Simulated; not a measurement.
# NaCl, PBE: a self-consistent calculation at fixed positions

Program: an electronic-structure code (development build), plane waves with its own PAW datasets. The cell matches entry 9003312 of the Crystallography Open Database, at 0.973 times its volume per atom.

## Input

Lengths are in Å, energies in eV and positions fractional. Keys for the starting density, mixing and convergence are left out.

```yaml
crystal:
  lattice:
    - [0.0, 2.84025863, 2.84025863]
    - [2.84025863, 0.0, 2.84025863]
    - [2.84025863, 2.84025863, 0.0]
  atoms:
    - { symbol: Na, position: [0.0, 0.0, 0.0] }
    - { symbol: Cl, position: [0.5, 0.5, 0.5] }
kpoints:
  mp_grid: { grid: [6, 6, 6], shift: [0.0, 0.0, 0.0] }
magnetization:
  spin_polarized: false
scf:
  occupations: { method: cold, width: 0.1408 }
  lower_state_search: "off"
hamiltonian:
  pseudopotentials: { kind: paw }
  xc: pbe
basis:
  ecutwfc: 420
```

## Result

- Free energy: -2569.5547 eV per cell, -1284.7774 eV per atom (its zero depends on the PAW datasets)
- Energy extrapolated to zero smearing: -2569.5547 eV per cell
- Valence electrons: 16
- k-points at the start of the run: 16
- Spin: not polarised

Electrons near each atom are the smooth valence density's integral over a sphere (radii in Å: Na 1.40, Cl 1.28). The spheres may overlap, only waves up to 11 Å⁻¹ are summed, and the values aren't ionic charges.

| Atom | Electrons |
|---|---|
| Na 1 | 8.24 |
| Cl 2 | 6.24 |

Long-wave Fourier components of the smooth valence density, as its integral over the cell times exp(-iG·r), in electrons:

| h k l | d, Å | Re | Im |
|---|---|---|---|
| 0 1 0 | 3.280 | 2.87 | 0.00 |
| 1 0 0 | 3.280 | 2.87 | 0.00 |
| 0 0 1 | 3.280 | 2.87 | 0.00 |
| 1 1 1 | 3.280 | 2.87 | 0.00 |
| 0 1 1 | 2.840 | 9.77 | 0.00 |
| 1 0 1 | 2.840 | 9.77 | 0.00 |
| 1 1 0 | 2.840 | 9.77 | 0.00 |
| 1 -1 0 | 2.008 | 6.73 | 0.00 |
| 0 1 -1 | 2.008 | 6.73 | 0.00 |
| 1 0 -1 | 2.008 | 6.73 | 0.00 |
| 1 1 2 | 2.008 | 6.73 | 0.00 |
| 1 2 1 | 2.008 | 6.73 | 0.00 |
| 2 1 1 | 2.008 | 6.73 | 0.00 |
| 1 -1 1 | 1.713 | 4.00 | 0.00 |

This state isn't known to be the ground state.
